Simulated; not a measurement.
# K2ScF6Na, a composed functional: a self-consistent calculation at fixed positions

Program: an electronic-structure code (development build), plane waves with its own PAW datasets. The cell is a slab in vacuum. It was generated, and needn't be a real material.

## Input

Lengths are in Å, energies in eV and positions fractional. Keys for the starting density, mixing and convergence are left out.

```yaml
crystal:
  lattice:
    - [5.96957, 0.0, 0.0]
    - [2.985421, -5.170133, 0.0]
    - [0.0, 0.0, 20.73028377]
  atoms:
    - { symbol: K, position: [0.293603, 0.299689, 0.41216693] }
    - { symbol: K, position: [0.957807, 0.961559, 0.52944331] }
    - { symbol: Sc, position: [0.29411, 0.300194, 0.58997185] }
    - { symbol: F, position: [0.260193, 0.824126, 0.41113989] }
    - { symbol: F, position: [0.809776, 0.270473, 0.41002816] }
    - { symbol: F, position: [0.982468, 0.449759, 0.5323757] }
    - { symbol: F, position: [0.449554, 0.986914, 0.5342337] }
    - { symbol: F, position: [0.453719, 0.448742, 0.53585162] }
    - { symbol: F, position: [0.801395, 0.80463, 0.41297989] }
    - { symbol: Na, position: [0.642126, 0.608458, 0.47445677] }
kpoints:
  mp_grid: { grid: [4, 4, 1], shift: [0.0, 0.0, 0.0] }
magnetization:
  spin_polarized: false
scf:
  occupations: { method: gaussian, width: 0.066 }
  lower_state_search: "off"
hamiltonian:
  pseudopotentials: { kind: paw }
  xc: { exchange: r2scan, correlation: pbe }
efield:
  axis: 3
  dipole_correction: true
basis:
  ecutwfc: 500
```

## Result

- Free energy: -11578.9560 eV per cell, -1157.8956 eV per atom (its zero depends on the PAW datasets)
- Energy extrapolated to zero smearing: -11578.9421 eV per cell
- Valence electrons: 80
- k-points at the start of the run: 10
- Spin: not polarised

Electrons near each atom are the smooth valence density's integral over a sphere (radii in Å: K 1.40, Sc 1.40, F 0.96, Na 1.40). The spheres may overlap, only waves up to 11 Å⁻¹ are summed, and the values aren't ionic charges.

| Atom | Electrons |
|---|---|
| K 1 | 7.79 |
| K 2 | 7.80 |
| Sc 3 | 9.71 |
| F 4 | 6.58 |
| F 5 | 6.60 |
| F 6 | 6.73 |
| F 7 | 6.72 |
| F 8 | 6.74 |
| F 9 | 6.60 |
| Na 10 | 8.53 |

Long-wave Fourier components of the smooth valence density, as its integral over the cell times exp(-iG·r), in electrons:

| h k l | d, Å | Re | Im |
|---|---|---|---|
| 0 0 1 | 20.730 | -72.3 | -5.53 |
| 0 0 2 | 10.365 | 52.0 | 8.46 |
| 0 0 3 | 6.910 | -26.3 | -6.77 |
| 0 0 4 | 5.183 | 2.81 | 0.08 |
| 1 1 0 | 5.170 | -7.07 | 0.15 |
| 0 1 0 | 5.170 | -5.60 | -5.97 |
| 1 0 0 | 5.170 | -4.24 | -4.19 |
| 1 1 1 | 5.016 | 2.62 | -3.61 |
| 1 1 -1 | 5.016 | 9.52 | 5.06 |
| 0 1 1 | 5.016 | 10.3 | 2.84 |
| 0 1 -1 | 5.016 | 0.49 | 6.14 |
| 1 0 1 | 5.016 | 9.35 | 0.93 |
| 1 0 -1 | 5.016 | -1.15 | 4.65 |
| 1 1 2 | 4.627 | 2.55 | 4.20 |

This state isn't known to be the ground state.
